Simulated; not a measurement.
# Mg2Si2Ce, r2SCAN: a self-consistent calculation at fixed positions

Program: an electronic-structure code (development build), plane waves with its own PAW datasets. The cell is strained, with displaced atoms. It was generated, and needn't be a real material.

## Input

Lengths are in Å, energies in eV and positions fractional. Keys for the starting density, mixing and convergence are left out.

```yaml
crystal:
  lattice:
    - [4.158149, -0.015165, -0.0027]
    - [-0.015165, 4.136889, 0.08042]
    - [-0.003662, 0.109088, 5.748717]
  atoms:
    - { symbol: Mg, position: [0.982609, 0.516442, 0.486226] }
    - { symbol: Mg, position: [0.503747, 0.002479, 0.520586] }
    - { symbol: Si, position: [0.515539, 0.522551, 0.238026] }
    - { symbol: Si, position: [0.482891, 0.516715, 0.76305] }
    - { symbol: Ce, position: [0.985787, 0.021236, 0.010325] }
kpoints:
  mp_grid: { grid: [4, 4, 3], shift: [0.0, 0.0, 0.5] }
magnetization:
  spin_polarized: false
scf:
  occupations: { method: fermi_dirac }
  lower_state_search: standard
hamiltonian:
  pseudopotentials: { kind: paw }
  xc: r2scan
basis:
  ecutwfc: 500
```

## Result

- Free energy: -11721.8053 eV per cell, -2344.3611 eV per atom (its zero depends on the PAW datasets)
- Energy extrapolated to zero smearing: -11721.7259 eV per cell
- Valence electrons: 40
- k-points at the start of the run: 26
- Spin: not polarised

Electrons near each atom are the smooth valence density's integral over a sphere (radii in Å: Mg 1.40, Si 1.40, Ce 1.40). The spheres may overlap, only waves up to 11 Å⁻¹ are summed, and the values aren't ionic charges.

| Atom | Electrons |
|---|---|
| Mg 1 | 9.29 |
| Mg 2 | 9.30 |
| Si 3 | 3.43 |
| Si 4 | 3.42 |
| Ce 5 | 9.25 |

Long-wave Fourier components of the smooth valence density, as its integral over the cell times exp(-iG·r), in electrons:

| h k l | d, Å | Re | Im |
|---|---|---|---|
| 0 0 1 | 5.745 | -8.25 | -0.20 |
| 1 0 0 | 4.158 | 2.65 | 1.71 |
| 0 1 0 | 4.135 | 2.71 | 0.32 |
| 0 1 1 | 3.419 | 5.32 | -0.12 |
| 1 0 -1 | 3.370 | 4.75 | 1.46 |
| 1 0 1 | 3.367 | 5.57 | -2.48 |
| 0 1 -1 | 3.296 | 4.87 | -2.58 |
| 1 -1 0 | 2.943 | -7.70 | -0.21 |
| 1 1 0 | 2.921 | -7.84 | -0.21 |
| 0 0 2 | 2.873 | 15.6 | -1.11 |
| 1 -1 -1 | 2.649 | 16.9 | 2.67 |
| 1 1 1 | 2.632 | 16.6 | -0.85 |
| 1 -1 1 | 2.590 | 16.1 | 1.56 |
| 1 1 -1 | 2.577 | 16.7 | 0.12 |

This state isn't known to be the ground state.
